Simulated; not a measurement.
# Al4Cd2Mg2, PBE: a self-consistent calculation at fixed positions

Program: an electronic-structure code (development build), plane waves with its own PAW datasets. The cell is a known structure type with other elements put in, then strained and with its atoms displaced. It was generated, and needn't be a real material.

## Input

Lengths are in Å, energies in eV and positions fractional. Keys for the starting density, mixing and convergence are left out.

```yaml
crystal:
  lattice:
    - [4.337221, -0.085381, -0.035063]
    - [2.2672, -5.077499, 0.167024]
    - [0.062262, 0.283815, -7.673093]
  atoms:
    - { symbol: Al, position: [0.372396, 0.308136, 0.94166] }
    - { symbol: Al, position: [0.678049, 0.689129, 0.435608] }
    - { symbol: Al, position: [0.624623, 0.721641, 0.050019] }
    - { symbol: Al, position: [0.350901, 0.329751, 0.569125] }
    - { symbol: Cd, position: [0.666083, 0.47753, 0.764765] }
    - { symbol: Cd, position: [0.198873, 0.581116, 0.263525] }
    - { symbol: Mg, position: [0.000341, 0.899252, 0.765568] }
    - { symbol: Mg, position: [0.959648, 0.146506, 0.243139] }
kpoints:
  mp_grid: { grid: [5, 4, 3], shift: [0.0, 0.0, 0.0] }
magnetization:
  spin_polarized: false
scf:
  occupations: { method: fermi_dirac }
  lower_state_search: "off"
hamiltonian:
  pseudopotentials: { kind: paw }
  xc: pbe
basis:
  ecutwfc: 420
```

## Result

- Free energy: -22503.8914 eV per cell, -2812.9864 eV per atom (its zero depends on the PAW datasets)
- Energy extrapolated to zero smearing: -22503.8421 eV per cell
- Valence electrons: 72
- k-points at the start of the run: 31
- Spin: not polarised

Electrons near each atom are the smooth valence density's integral over a sphere (radii in Å: Al 1.40, Cd 1.40, Mg 1.40). The spheres may overlap, only waves up to 11 Å⁻¹ are summed, and the values aren't ionic charges.

| Atom | Electrons |
|---|---|
| Al 1 | 2.09 |
| Al 2 | 2.03 |
| Al 3 | 2.01 |
| Al 4 | 2.04 |
| Cd 5 | 19.19 |
| Cd 6 | 19.06 |
| Mg 7 | 8.82 |
| Mg 8 | 8.79 |

Long-wave Fourier components of the smooth valence density, as its integral over the cell times exp(-iG·r), in electrons:

| h k l | d, Å | Re | Im |
|---|---|---|---|
| 0 0 1 | 7.657 | 1.59 | 0.13 |
| 0 1 0 | 5.021 | -22.1 | 4.37 |
| 0 1 -1 | 4.349 | 0.14 | -0.23 |
| 0 1 1 | 4.063 | 1.49 | -1.09 |
| 1 1 0 | 4.039 | 22.9 | 3.21 |
| 1 0 0 | 3.922 | 9.77 | 0.72 |
| 0 0 2 | 3.828 | -42.7 | 6.38 |
| 1 1 -1 | 3.591 | -14.5 | -8.88 |
| 1 0 1 | 3.557 | -24.4 | -9.68 |
| 1 1 1 | 3.554 | 17.5 | 4.51 |
| 1 0 -1 | 3.428 | 23.2 | 14.2 |
| 0 1 -2 | 3.159 | 17.1 | 0.76 |
| 0 1 2 | 2.941 | 12.0 | -6.67 |
| 1 0 2 | 2.804 | -11.5 | -0.24 |

This state isn't known to be the ground state.
